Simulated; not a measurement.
# Tb4Cd2As4, PBEsol: a self-consistent calculation at fixed positions

Program: an electronic-structure code (development build), plane waves with its own PAW datasets. The cell is a known structure type with other elements put in, then strained and with its atoms displaced. It was generated, and needn't be a real material.

## Input

Lengths are in Å, energies in eV and positions fractional. Keys for the starting density, mixing and convergence are left out.

```yaml
crystal:
  lattice:
    - [4.49529, 0.023057, -0.037432]
    - [2.203558, -8.242914, 0.079859]
    - [0.061936, 0.085301, -7.42453]
  atoms:
    - { symbol: Tb, position: [0.345185, 0.398267, 0.429574] }
    - { symbol: Tb, position: [0.664195, 0.605075, 0.924083] }
    - { symbol: Tb, position: [0.49199, 0.053129, 0.784893] }
    - { symbol: Tb, position: [0.510567, 0.976001, 0.268139] }
    - { symbol: Cd, position: [0.080983, 0.784621, 0.622993] }
    - { symbol: Cd, position: [0.932277, 0.204182, 0.094138] }
    - { symbol: As, position: [0.091143, 0.880364, 0.962928] }
    - { symbol: As, position: [0.948642, 0.129939, 0.487874] }
    - { symbol: As, position: [0.340162, 0.347766, 0.000488] }
    - { symbol: As, position: [0.654288, 0.654975, 0.482233] }
kpoints:
  mp_grid: { grid: [4, 2, 3], shift: [0.5, 0.5, 0.5] }
magnetization:
  spin_polarized: false
scf:
  occupations: { method: fermi_dirac }
  lower_state_search: "off"
hamiltonian:
  pseudopotentials: { kind: paw }
  xc: pbesol
basis:
  ecutwfc: 420
```

## Result

- Free energy: -74957.6664 eV per cell, -7495.7666 eV per atom (its zero depends on the PAW datasets)
- Energy extrapolated to zero smearing: -74955.9374 eV per cell
- Valence electrons: 176
- k-points at the start of the run: 12
- Spin: not polarised

Electrons near each atom are the smooth valence density's integral over a sphere (radii in Å: Tb 1.40, Cd 1.40, As 1.40). The spheres may overlap, only waves up to 11 Å⁻¹ are summed, and the values aren't ionic charges.

| Atom | Electrons |
|---|---|
| Tb 1 | 16.80 |
| Tb 2 | 16.79 |
| Tb 3 | 16.88 |
| Tb 4 | 16.85 |
| Cd 5 | 18.82 |
| Cd 6 | 18.85 |
| As 7 | 14.12 |
| As 8 | 14.02 |
| As 9 | 14.12 |
| As 10 | 14.04 |

Long-wave Fourier components of the smooth valence density, as its integral over the cell times exp(-iG·r), in electrons:

| h k l | d, Å | Re | Im |
|---|---|---|---|
| 0 1 0 | 8.252 | 19.3 | -3.00 |
| 0 0 1 | 7.422 | 3.36 | 3.40 |
| 0 1 -1 | 5.584 | 27.5 | -14.6 |
| 0 1 1 | 5.456 | -20.5 | -12.5 |
| 1 0 0 | 4.348 | -7.28 | -3.53 |
| 1 1 0 | 4.326 | 4.43 | -0.90 |
| 0 2 0 | 4.126 | -3.91 | -6.60 |
| 1 0 1 | 3.788 | 2.98 | 5.75 |
| 1 1 1 | 3.753 | -9.84 | -8.08 |
| 1 1 -1 | 3.721 | 8.76 | -16.0 |
| 1 0 -1 | 3.716 | -2.75 | -2.23 |
| 0 0 2 | 3.711 | 41.3 | 10.2 |
| 0 2 -1 | 3.643 | -8.30 | 11.3 |
| 0 2 1 | 3.571 | 10.9 | 2.61 |

This state isn't known to be the ground state.
